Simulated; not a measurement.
# Tl2CdGeSe4, PBE: a self-consistent calculation at fixed positions

Program: an electronic-structure code (development build), plane waves with its own PAW datasets. The cell is a known structure type with other elements put in, then strained and with its atoms displaced. It was generated, and needn't be a real material.

## Input

Lengths are in Å, energies in eV and positions fractional. Keys for the starting density, mixing and convergence are left out.

```yaml
crystal:
  lattice:
    - [-4.007296, 3.957796, 3.3158]
    - [3.995223, -3.990102, 3.339764]
    - [3.962408, 3.945215, -3.354063]
  atoms:
    - { symbol: Tl, position: [0.505374, 0.004843, 0.475484] }
    - { symbol: Tl, position: [0.023267, 0.522292, 0.505123] }
    - { symbol: Cd, position: [0.486896, 0.488097, 0.001471] }
    - { symbol: Ge, position: [0.989526, 0.000996, 0.012832] }
    - { symbol: Se, position: [0.922994, 0.914091, 0.336462] }
    - { symbol: Se, position: [0.02677, 0.389103, 0.001574] }
    - { symbol: Se, position: [0.595107, 0.585615, 0.657706] }
    - { symbol: Se, position: [0.422562, 0.067894, 0.018353] }
kpoints:
  mp_grid: { grid: [4, 4, 3], shift: [0.5, 0.0, 0.5] }
magnetization:
  spin_polarized: false
scf:
  occupations: { method: methfessel_paxton, width: 0.1101 }
  lower_state_search: "off"
hamiltonian:
  pseudopotentials: { kind: paw }
  xc: pbe
basis:
  ecutwfc: 420
```

## Result

- Free energy: -57317.0056 eV per cell, -7164.6257 eV per atom (its zero depends on the PAW datasets)
- Energy extrapolated to zero smearing: -57317.0057 eV per cell
- Valence electrons: 124
- k-points at the start of the run: 24
- Spin: not polarised

Electrons near each atom are the smooth valence density's integral over a sphere (radii in Å: Tl 1.40, Cd 1.40, Ge 1.40, Se 1.40). The spheres may overlap, only waves up to 11 Å⁻¹ are summed, and the values aren't ionic charges.

| Atom | Electrons |
|---|---|
| Tl 1 | 11.17 |
| Tl 2 | 11.17 |
| Cd 3 | 18.77 |
| Ge 4 | 12.86 |
| Se 5 | 15.03 |
| Se 6 | 14.94 |
| Se 7 | 14.97 |
| Se 8 | 14.94 |

Long-wave Fourier components of the smooth valence density, as its integral over the cell times exp(-iG·r), in electrons:

| h k l | d, Å | Re | Im |
|---|---|---|---|
| 1 -1 0 | 5.639 | 19.0 | -0.96 |
| 0 0 1 | 5.576 | 21.8 | -4.43 |
| 0 1 -1 | 5.115 | -2.18 | -0.48 |
| 1 0 -1 | 5.114 | -2.17 | 1.88 |
| 0 1 0 | 5.096 | -3.09 | -0.64 |
| 1 0 0 | 5.066 | -3.08 | 3.67 |
| 1 -1 -1 | 3.979 | 15.7 | 0.49 |
| 1 -1 1 | 3.951 | 13.7 | 2.00 |
| 1 1 -1 | 3.328 | -5.60 | -6.02 |
| 1 -2 0 | 3.147 | -7.25 | -31.2 |
| 1 -2 1 | 3.145 | -8.35 | -30.4 |
| 2 -1 -1 | 3.144 | -8.02 | 32.1 |
| 1 0 -2 | 3.134 | -3.27 | -28.6 |
| 0 1 -2 | 3.127 | -2.72 | -33.4 |

This state isn't known to be the ground state.
